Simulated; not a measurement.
# S8Mo6Yb, a composed functional: a self-consistent calculation at fixed positions

Program: an electronic-structure code (development build), plane waves with its own PAW datasets. The cell is a slab in vacuum. It was generated, and needn't be a real material.

## Input

Lengths are in Å, energies in eV and positions fractional. Keys for the starting density, mixing and convergence are left out.

```yaml
crystal:
  lattice:
    - [6.559939, 0.0, 0.0]
    - [0.395422, 6.340377, 0.0]
    - [0.0, 0.0, 22.73472008]
  atoms:
    - { symbol: S, position: [0.249586, 0.242934, 0.44083224] }
    - { symbol: S, position: [0.789537, 0.748055, 0.59728473] }
    - { symbol: S, position: [0.405301, 0.113815, 0.59134737] }
    - { symbol: S, position: [0.759622, 0.370475, 0.41013733] }
    - { symbol: S, position: [0.132605, 0.734642, 0.4861508] }
    - { symbol: S, position: [0.634007, 0.877635, 0.44697507] }
    - { symbol: S, position: [0.282128, 0.604088, 0.62612251] }
    - { symbol: S, position: [0.888861, 0.234886, 0.55563332] }
    - { symbol: Mo, position: [0.241967, 0.414516, 0.5366369] }
    - { symbol: Mo, position: [0.576781, 0.216436, 0.4963967] }
    - { symbol: Mo, position: [0.421294, 0.547893, 0.4415514] }
    - { symbol: Mo, position: [0.780077, 0.568206, 0.50290483] }
    - { symbol: Mo, position: [0.449271, 0.772962, 0.54346037] }
    - { symbol: Mo, position: [0.613911, 0.437972, 0.59899345] }
    - { symbol: Yb, position: [7.9e-05, 0.001394, 0.37387749] }
kpoints:
  mp_grid: { grid: [3, 3, 1], shift: [0.0, 0.0, 0.0] }
magnetization:
  spin_polarized: false
scf:
  occupations: { method: fermi_dirac }
  lower_state_search: "off"
hamiltonian:
  pseudopotentials: { kind: paw }
  xc:
    exchange: { pbe: { weight: 1.0, kappa: 0.642, mu: 0.1488 } }
    correlation: lyp
efield:
  axis: 3
  dipole_correction: true
basis:
  ecutwfc: 420
```

## Result

- Free energy: -50220.0940 eV per cell, -3348.0063 eV per atom (its zero depends on the PAW datasets)
- Energy extrapolated to zero smearing: -50219.9452 eV per cell
- Valence electrons: 156
- k-points at the start of the run: 5
- Spin: not polarised

Electrons near each atom are the smooth valence density's integral over a sphere (radii in Å: S 1.32, Mo 1.40, Yb 1.40). The spheres may overlap, only waves up to 11 Å⁻¹ are summed, and the values aren't ionic charges.

| Atom | Electrons |
|---|---|
| S 1 | 5.59 |
| S 2 | 5.41 |
| S 3 | 5.47 |
| S 4 | 5.43 |
| S 5 | 5.56 |
| S 6 | 5.49 |
| S 7 | 5.42 |
| S 8 | 5.49 |
| Mo 9 | 12.99 |
| Mo 10 | 13.00 |
| Mo 11 | 13.00 |
| Mo 12 | 12.99 |
| Mo 13 | 12.94 |
| Mo 14 | 12.94 |
| Yb 15 | 21.95 |

Long-wave Fourier components of the smooth valence density, as the integral over the cell of the density times exp(-iG·r), in electrons:

| h k l | d, Å | Re | Im |
|---|---|---|---|
| 0 0 1 | 22.735 | -137 | -1.82 |
| 0 0 2 | 11.367 | 89.2 | 0.36 |
| 0 0 3 | 7.578 | -35.8 | 5.00 |
| 1 0 0 | 6.547 | -17.5 | 4.22 |
| 0 1 0 | 6.340 | -18.2 | -2.65 |
| 1 0 1 | 6.292 | 20.2 | -23.3 |
| 1 0 -1 | 6.292 | 20.1 | 15.8 |
| 0 1 1 | 6.107 | 18.1 | -16.9 |
| 0 1 -1 | 6.107 | 22.6 | 21.9 |
| 0 0 4 | 5.684 | -1.30 | -11.7 |
| 1 0 2 | 5.673 | -24.9 | 29.6 |
| 1 0 -2 | 5.673 | -25.7 | -24.7 |
| 0 1 2 | 5.537 | -21.7 | 25.0 |
| 0 1 -2 | 5.537 | -27.5 | -28.8 |

This state isn't known to be the ground state.
